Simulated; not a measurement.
# C4O4, a composed functional: a self-consistent calculation at fixed positions

Program: an electronic-structure code (development build), plane waves with its own PAW datasets. The cell is strained, with displaced atoms. It was generated, and needn't be a real material.

## Input

Lengths are in Å, energies in eV and positions fractional. Keys for the starting density, mixing and convergence are left out.

```yaml
crystal:
  lattice:
    - [5.64993914, 0.00418201, -0.12263812]
    - [0.00418201, 5.55126419, 0.1447426]
    - [-0.12263812, 0.1447426, 5.63707333]
  atoms:
    - { symbol: C, position: [0.94913388, 0.95778154, 0.95776351] }
    - { symbol: C, position: [0.53282648, 0.03940987, 0.46014428] }
    - { symbol: C, position: [0.46354598, 0.54470751, 0.06001502] }
    - { symbol: C, position: [0.0286149, 0.44553882, 0.53975439] }
    - { symbol: O, position: [0.0672307, 0.0710933, 0.06500354] }
    - { symbol: O, position: [0.44265911, 0.9316947, 0.56113723] }
    - { symbol: O, position: [0.56805395, 0.43224891, 0.94155603] }
    - { symbol: O, position: [0.93082013, 0.57042868, 0.42647643] }
kpoints:
  mp_grid: { grid: [2, 2, 2], shift: [0, 0, 0] }
magnetization:
  spin_polarized: false
scf:
  occupations: { method: fermi_dirac }
hamiltonian:
  pseudopotentials: { kind: paw }
  xc: { exchange: pbesol, correlation: pbesol, exx: { coeff: 0.369 } }
basis:
  ecutwfc: 420
```

## Result

The hybrid ran on the mesh above. Its free energy and density were then corrected to a 3×3×3 mesh, by adding the change that a PBEsol run showed between the two meshes.

- Free energy: -3238.2661 eV per cell, -404.7833 eV per atom (its zero depends on the PAW datasets)
- Valence electrons: 40
- k-points at the start of the run: 8
- Spin: not polarised

Electrons near each atom are the smooth valence density's integral over a sphere (radii in Å: C 1.06, O 0.95). The spheres may overlap, only waves up to 11 Å⁻¹ are summed, and the values aren't ionic charges.

| Atom | Electrons |
|---|---|
| C 1 | 4.90 |
| C 2 | 5.76 |
| C 3 | 4.76 |
| C 4 | 5.17 |
| O 5 | 6.08 |
| O 6 | 6.39 |
| O 7 | 6.04 |
| O 8 | 6.18 |

Long-wave Fourier components of the smooth valence density, as its integral over the cell times exp(-iG·r), in electrons:

| h k l | d, Å | Re | Im |
|---|---|---|---|
| 1 0 0 | 5.646 | -0.24 | 0.81 |
| 0 0 1 | 5.627 | -0.03 | -0.96 |
| 0 1 0 | 5.546 | 0.12 | -0.20 |
| 1 0 -1 | 4.075 | 0.43 | 4.00 |
| 0 1 1 | 4.056 | -0.07 | -4.00 |
| 1 1 0 | 3.963 | -0.52 | -5.00 |
| 1 -1 0 | 3.950 | 0.06 | -4.22 |
| 1 0 1 | 3.902 | 0.12 | -4.00 |
| 0 1 -1 | 3.852 | -0.50 | -5.18 |
| 1 -1 -1 | 3.341 | 22.9 | 0.89 |
| 1 1 1 | 3.250 | 22.1 | 0.97 |
| 1 1 -1 | 3.230 | 22.3 | -0.51 |
| 1 -1 1 | 3.135 | 21.3 | -1.11 |
| 2 0 0 | 2.823 | 18.4 | 0.21 |

This state isn't known to be the ground state.
